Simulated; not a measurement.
# Au4Sb4Se4, r2SCAN: a self-consistent calculation at fixed positions

Program: an electronic-structure code (development build), plane waves with its own PAW datasets. The cell is a known structure type with other elements put in, then strained and with its atoms displaced. It was generated, and needn't be a real material.

## Input

Lengths are in Å, energies in eV and positions fractional. Keys for the starting density, mixing and convergence are left out.

```yaml
crystal:
  lattice:
    - [6.583042, -0.044955, -0.052788]
    - [-0.044955, 6.609174, -0.015443]
    - [-0.052788, -0.015443, 6.52448]
  atoms:
    - { symbol: Au, position: [0.256316, 0.754818, 0.248742] }
    - { symbol: Au, position: [0.247745, 0.270518, 0.764026] }
    - { symbol: Au, position: [0.761137, 0.767836, 0.744914] }
    - { symbol: Au, position: [0.747357, 0.258302, 0.235942] }
    - { symbol: Sb, position: [0.138247, 0.139865, 0.145552] }
    - { symbol: Sb, position: [0.367512, 0.87552, 0.630802] }
    - { symbol: Sb, position: [0.641744, 0.391954, 0.884186] }
    - { symbol: Sb, position: [0.868618, 0.621569, 0.384049] }
    - { symbol: Se, position: [0.627088, 0.881649, 0.116895] }
    - { symbol: Se, position: [0.859481, 0.144486, 0.613689] }
    - { symbol: Se, position: [0.141555, 0.651553, 0.892768] }
    - { symbol: Se, position: [0.36669, 0.361583, 0.366609] }
kpoints:
  mp_grid: { grid: [3, 3, 3], shift: [0.5, 0.0, 0.0] }
magnetization:
  spin_polarized: false
scf:
  occupations: { method: methfessel_paxton, width: 0.0215 }
  lower_state_search: "off"
hamiltonian:
  pseudopotentials: { kind: paw }
  xc: r2scan
basis:
  ecutwfc: 500
```

## Result

- Free energy: -100563.5702 eV per cell, -8380.2975 eV per atom (its zero depends on the PAW datasets)
- Energy extrapolated to zero smearing: -100563.5702 eV per cell
- Valence electrons: 200
- k-points at the start of the run: 14
- Spin: not polarised

Electrons near each atom are the smooth valence density's integral over a sphere (radii in Å: Au 1.40, Sb 1.40, Se 1.40). The spheres may overlap, only waves up to 11 Å⁻¹ are summed, and the values aren't ionic charges.

| Atom | Electrons |
|---|---|
| Au 1 | 17.95 |
| Au 2 | 17.83 |
| Au 3 | 17.93 |
| Au 4 | 18.01 |
| Sb 5 | 13.09 |
| Sb 6 | 13.00 |
| Sb 7 | 13.05 |
| Sb 8 | 13.00 |
| Se 9 | 14.95 |
| Se 10 | 14.96 |
| Se 11 | 15.05 |
| Se 12 | 15.04 |

Long-wave Fourier components of the smooth valence density, as its integral over the cell times exp(-iG·r), in electrons:

| h k l | d, Å | Re | Im |
|---|---|---|---|
| 0 1 0 | 6.609 | -0.79 | -0.87 |
| 1 0 0 | 6.582 | -0.73 | -0.38 |
| 0 0 1 | 6.524 | 3.12 | -2.72 |
| 1 -1 0 | 4.696 | -3.13 | 3.36 |
| 1 0 -1 | 4.671 | 0.14 | -6.06 |
| 0 1 -1 | 4.654 | 3.18 | 4.30 |
| 1 1 0 | 4.632 | 0.28 | 3.26 |
| 0 1 1 | 4.631 | -5.34 | 4.68 |
| 1 0 1 | 4.596 | -4.58 | 2.15 |
| 1 -1 -1 | 3.826 | -1.02 | -20.8 |
| 1 1 -1 | 3.803 | 2.41 | 21.5 |
| 1 -1 1 | 3.797 | -5.70 | 21.1 |
| 1 1 1 | 3.751 | -2.99 | -18.3 |
| 0 2 0 | 3.304 | -56.7 | 8.86 |

This state isn't known to be the ground state.
